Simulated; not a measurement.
# Al, PBEsol: a self-consistent calculation at fixed positions

Program: an electronic-structure code (development build), plane waves with its own PAW datasets. The cell is a known structure type with other elements put in, then strained and with its atoms displaced. It was generated, and needn't be a real material.

## Input

Lengths are in Å, energies in eV and positions fractional. Keys for the starting density, mixing and convergence are left out.

```yaml
crystal:
  lattice:
    - [-1.516247, 1.527469, 1.581683]
    - [1.489605, -1.458889, 1.48646]
    - [1.566678, 1.50932, -1.513102]
  atoms:
    - { symbol: Al, position: [0.907405, 0.034545, 0.002054] }
kpoints:
  mp_grid: { grid: [8, 8, 8], shift: [0.0, 0.0, 0.5] }
magnetization:
  spin_polarized: false
scf:
  occupations: { method: fermi_dirac }
  lower_state_search: "off"
hamiltonian:
  pseudopotentials: { kind: paw }
  xc: pbesol
basis:
  ecutwfc: 420
```

## Result

- Free energy: -524.3505 eV per cell, -524.3505 eV per atom (its zero depends on the PAW datasets)
- Energy extrapolated to zero smearing: -524.3448 eV per cell
- Valence electrons: 3
- k-points at the start of the run: 256
- Spin: not polarised

Electrons near each atom are the smooth valence density's integral over a sphere (radii in Å: Al 1.40). The spheres may overlap, only waves up to 11 Å⁻¹ are summed, and the values aren't ionic charges.

| Atom | Electrons |
|---|---|
| Al 1 | 2.43 |

Long-wave Fourier components of the smooth valence density, as its integral over the cell times exp(-iG·r), in electrons:

| h k l | d, Å | Re | Im |
|---|---|---|---|
| 1 0 0 | 2.207 | -0.04 | -0.03 |
| 0 0 1 | 2.189 | -0.06 | 0.00 |
| 1 0 -1 | 2.184 | -0.05 | -0.04 |
| 0 1 0 | 2.144 | -0.09 | 0.02 |
| 1 -1 0 | 2.117 | -0.08 | -0.08 |
| 0 1 -1 | 2.109 | -0.12 | 0.02 |
| 1 1 -1 | 1.533 | -0.12 | -0.05 |
| 1 -1 -1 | 1.527 | -0.08 | -0.09 |
| 1 -1 1 | 1.517 | -0.08 | -0.08 |
| 1 0 1 | 1.272 | -0.04 | -0.03 |
| 2 0 -1 | 1.269 | -0.02 | -0.05 |
| 1 1 0 | 1.267 | -0.05 | -0.02 |
| 0 1 1 | 1.262 | -0.05 | 0.01 |
| 1 0 -2 | 1.259 | -0.04 | -0.03 |

This state isn't known to be the ground state.
